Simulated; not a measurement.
# CrF6Rb2Na, a composed functional +U: a self-consistent calculation at fixed positions

Program: an electronic-structure code (development build), plane waves with its own PAW datasets. The cell is a slab in vacuum. It was generated, and needn't be a real material.

## Input

Lengths are in Å, energies in eV and positions fractional. Keys for the starting density, mixing and convergence are left out.

```yaml
crystal:
  lattice:
    - [6.137121, 0.0, 0.0]
    - [3.115439, -5.137336, 0.0]
    - [0.0, 0.0, 20.85277155]
  atoms:
    - { symbol: Cr, position: [0.164422, 0.278592, 0.53713533], spin: -1.02 }
    - { symbol: F, position: [0.478265, 0.120927, 0.57751461] }
    - { symbol: F, position: [0.054762, 0.569652, 0.58792564] }
    - { symbol: F, position: [0.884921, 0.387477, 0.47237114] }
    - { symbol: F, position: [0.347993, 0.941865, 0.47256848] }
    - { symbol: F, position: [0.350379, 0.377415, 0.47357043] }
    - { symbol: F, position: [0.042934, 0.087761, 0.5848141] }
    - { symbol: Rb, position: [0.464035, 0.638376, 0.59238032] }
    - { symbol: Rb, position: [0.882008, 0.888031, 0.47110055] }
    - { symbol: Na, position: [0.540796, 0.538413, 0.40761968] }
kpoints:
  mp_grid: { grid: [4, 4, 1], shift: [0.5, 0.0, 0.0] }
magnetization:
  spin_polarized: true
scf:
  occupations: { method: fermi_dirac }
  lower_state_search: "off"
hamiltonian:
  pseudopotentials: { kind: paw }
  xc:
    exchange: { pbe: { weight: 1.0, kappa: 0.501, mu: 0.2761 } }
    correlation: lyp
  hubbard:
    projectors: all-electron-ortho-atomic
    sites: [{ species: Cr, l: d, u_eff: 3.5 }]
efield:
  axis: 3
  dipole_correction: true
basis:
  ecutwfc: 420
```

## Result

- Free energy: -16330.8799 eV per cell, -1633.0880 eV per atom (its zero depends on the PAW datasets)
- Valence electrons: 83
- Spin: collinear
- Total spin moment of the cell: about -3.0 μB

Electrons near each atom are the smooth valence density's integral over a sphere (radii in Å: Cr 1.40, F 0.96, Rb 1.40, Na 1.40). The spheres may overlap, only waves up to 11 Å⁻¹ are summed, and the values aren't ionic charges. The spin moments are the program's own, from other spheres that don't overlap.

| Atom | Electrons | Spin moment, μB |
|---|---|---|
| Cr 1 | 13.93 | -2.32 |
| F 2 | 6.70 | -0.02 |
| F 3 | 6.70 | -0.03 |
| F 4 | 6.69 | -0.01 |
| F 5 | 6.65 | 0.00 |
| F 6 | 6.68 | -0.01 |
| F 7 | 6.68 | -0.02 |
| Rb 8 | 7.44 | 0.00 |
| Rb 9 | 7.42 | 0.00 |
| Na 10 | 8.23 | 0.00 |

Eigenvalues of the Hubbard occupation matrices (spin up; spin down):

- Cr 1 3d: 0.09 0.09 0.10 0.18 0.20; 0.23 0.25 0.97 0.98 0.98

Long-wave Fourier components of the smooth valence density, as the integral over the cell of the density times exp(-iG·r), in electrons:

| h k l | d, Å | Re | Im |
|---|---|---|---|
| 0 0 1 | 20.853 | -75.8 | 8.68 |
| 0 0 2 | 10.426 | 56.6 | -13.9 |
| 0 0 3 | 6.951 | -31.4 | 13.7 |
| 1 1 0 | 5.290 | -7.10 | -7.96 |
| 1 0 0 | 5.248 | 0.19 | -16.4 |
| 0 0 4 | 5.213 | 7.59 | -8.28 |
| 0 1 0 | 5.137 | -7.86 | -12.1 |
| 1 1 1 | 5.128 | 7.22 | 1.53 |
| 1 1 -1 | 5.128 | 8.72 | 12.6 |
| 1 0 1 | 5.089 | 5.15 | 20.4 |
| 1 0 -1 | 5.089 | -7.44 | 10.4 |
| 0 1 1 | 4.988 | 9.35 | 15.2 |
| 0 1 -1 | 4.988 | 3.41 | 9.24 |
| 1 1 2 | 4.718 | -8.80 | 5.17 |

This state isn't known to be the ground state.
